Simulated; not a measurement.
# Os2Sb3, PBE: a self-consistent calculation at fixed positions

Program: an electronic-structure code (development build), plane waves with its own PAW datasets. The cell is a crystal's, with a point defect. It was generated, and needn't be a real material.

## Input

Lengths are in Å, energies in eV and positions fractional. Keys for the starting density, mixing and convergence are left out.

```yaml
crystal:
  lattice:
    - [6.032338, 0.024787, 0.055636]
    - [0.027952, 6.750875, -0.019466]
    - [0.030023, -0.009315, 3.271517]
  atoms:
    - { symbol: Os, position: [0.976485, 0.002623, 0.984925] }
    - { symbol: Os, position: [0.558408, 0.51322, 0.529594] }
    - { symbol: Sb, position: [0.178525, 0.333115, 0.952928] }
    - { symbol: Sb, position: [0.86404, 0.667497, 0.987142] }
    - { symbol: Sb, position: [0.663708, 0.180221, 0.519035] }
kpoints:
  mp_grid: { grid: [3, 3, 6], shift: [0.5, 0.0, 0.5] }
magnetization:
  spin_polarized: false
scf:
  occupations: { method: fermi_dirac }
  lower_state_search: "off"
hamiltonian:
  pseudopotentials: { kind: paw }
  xc: pbe
basis:
  ecutwfc: 420
```

## Result

- Free energy: -42217.4373 eV per cell, -8443.4875 eV per atom (its zero depends on the PAW datasets)
- Energy extrapolated to zero smearing: -42217.3771 eV per cell
- Valence electrons: 77
- k-points at the start of the run: 27
- Spin: not polarised

Electrons near each atom are the smooth valence density's integral over a sphere (radii in Å: Os 1.40, Sb 1.40). The spheres may overlap, only waves up to 11 Å⁻¹ are summed, and the values aren't ionic charges.

| Atom | Electrons |
|---|---|
| Os 1 | 14.88 |
| Os 2 | 14.87 |
| Sb 3 | 13.10 |
| Sb 4 | 13.40 |
| Sb 5 | 13.31 |

Long-wave Fourier components of the smooth valence density, as its integral over the cell times exp(-iG·r), in electrons:

| h k l | d, Å | Re | Im |
|---|---|---|---|
| 0 1 0 | 6.751 | -7.45 | -11.0 |
| 1 0 0 | 6.031 | 8.18 | 16.1 |
| 1 1 0 | 4.516 | 7.02 | 8.88 |
| 1 -1 0 | 4.479 | 22.8 | -4.05 |
| 0 2 0 | 3.375 | 4.29 | -9.29 |
| 0 0 1 | 3.271 | 9.26 | 7.43 |
| 2 0 0 | 3.016 | 4.45 | -9.46 |
| 1 2 0 | 2.956 | 17.3 | 3.08 |
| 0 1 -1 | 2.950 | 3.06 | 9.38 |
| 0 1 1 | 2.937 | 7.87 | 5.36 |
| 1 -2 0 | 2.935 | -20.0 | -2.27 |
| 1 0 1 | 2.898 | 30.4 | -9.71 |
| 1 0 -1 | 2.853 | 29.7 | -10.2 |
| 2 1 0 | 2.762 | -15.5 | 11.4 |

This state isn't known to be the ground state.
